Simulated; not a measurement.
# C6Sc2Al6, revPBE: a self-consistent calculation at fixed positions

Program: an electronic-structure code (development build), plane waves with its own PAW datasets. The cell is disordered. It was generated, and needn't be a real material.

## Input

Lengths are in Å, energies in eV and positions fractional. Keys for the starting density, mixing and convergence are left out.

```yaml
crystal:
  lattice:
    - [5.561285, 0.192456, 0.625854]
    - [-0.301416, 5.050267, -0.374227]
    - [-0.671571, -0.245466, 6.340465]
  atoms:
    - { symbol: C, position: [0.176928, 0.265479, 0.514665] }
    - { symbol: C, position: [0.950426, 0.986186, 0.567307] }
    - { symbol: C, position: [0.388321, 0.245462, 0.7387] }
    - { symbol: C, position: [0.968519, 0.281954, 0.769588] }
    - { symbol: C, position: [0.247749, 0.397199, 0.24735] }
    - { symbol: C, position: [0.040917, 0.041652, 0.292575] }
    - { symbol: Sc, position: [0.656736, 0.370563, 0.044805] }
    - { symbol: Sc, position: [0.606481, 0.833063, 0.774709] }
    - { symbol: Al, position: [0.93533, 0.589997, 0.384193] }
    - { symbol: Al, position: [0.684234, 0.894018, 0.213812] }
    - { symbol: Al, position: [0.322923, 0.826906, 0.420975] }
    - { symbol: Al, position: [0.228307, 0.069961, 0.999806] }
    - { symbol: Al, position: [0.10801, 0.599445, 0.993981] }
    - { symbol: Al, position: [0.54056, 0.407211, 0.468353] }
kpoints:
  mp_grid: { grid: [3, 4, 3], shift: [0.0, 0.0, 0.5] }
magnetization:
  spin_polarized: false
scf:
  occupations: { method: fermi_dirac }
  lower_state_search: "off"
hamiltonian:
  pseudopotentials: { kind: paw }
  xc: revpbe
basis:
  ecutwfc: 420
```

## Result

- Free energy: -9010.8762 eV per cell, -643.6340 eV per atom (its zero depends on the PAW datasets)
- Energy extrapolated to zero smearing: -9010.7609 eV per cell
- Valence electrons: 64
- k-points at the start of the run: 19
- Spin: not polarised

Electrons near each atom are the smooth valence density's integral over a sphere (radii in Å: C 1.06, Sc 1.40, Al 1.40). The spheres may overlap, only waves up to 11 Å⁻¹ are summed, and the values aren't ionic charges.

| Atom | Electrons |
|---|---|
| C 1 | 3.67 |
| C 2 | 3.58 |
| C 3 | 3.57 |
| C 4 | 3.47 |
| C 5 | 3.73 |
| C 6 | 3.72 |
| Sc 7 | 9.79 |
| Sc 8 | 9.63 |
| Al 9 | 2.57 |
| Al 10 | 2.41 |
| Al 11 | 2.49 |
| Al 12 | 2.50 |
| Al 13 | 2.32 |
| Al 14 | 2.55 |

Long-wave Fourier components of the smooth valence density, as its integral over the cell times exp(-iG·r), in electrons:

| h k l | d, Å | Re | Im |
|---|---|---|---|
| 0 0 1 | 6.345 | 2.42 | 3.78 |
| 1 0 0 | 5.597 | -3.49 | 3.73 |
| 0 1 0 | 5.042 | 0.71 | -8.14 |
| 1 0 1 | 4.201 | -11.9 | 2.18 |
| 1 0 -1 | 4.194 | -2.94 | 13.4 |
| 0 1 -1 | 4.167 | -2.92 | -7.75 |
| 1 -1 0 | 3.808 | 8.37 | 3.30 |
| 0 1 1 | 3.760 | -9.28 | 3.01 |
| 1 1 0 | 3.687 | -1.60 | -3.52 |
| 1 -1 1 | 3.388 | -13.5 | -6.84 |
| 1 1 -1 | 3.298 | 0.70 | 7.49 |
| 0 0 2 | 3.173 | -4.46 | -1.35 |
| 1 -1 -1 | 3.155 | 0.66 | -5.52 |
| 1 1 1 | 3.088 | 7.17 | -9.86 |

This state isn't known to be the ground state.
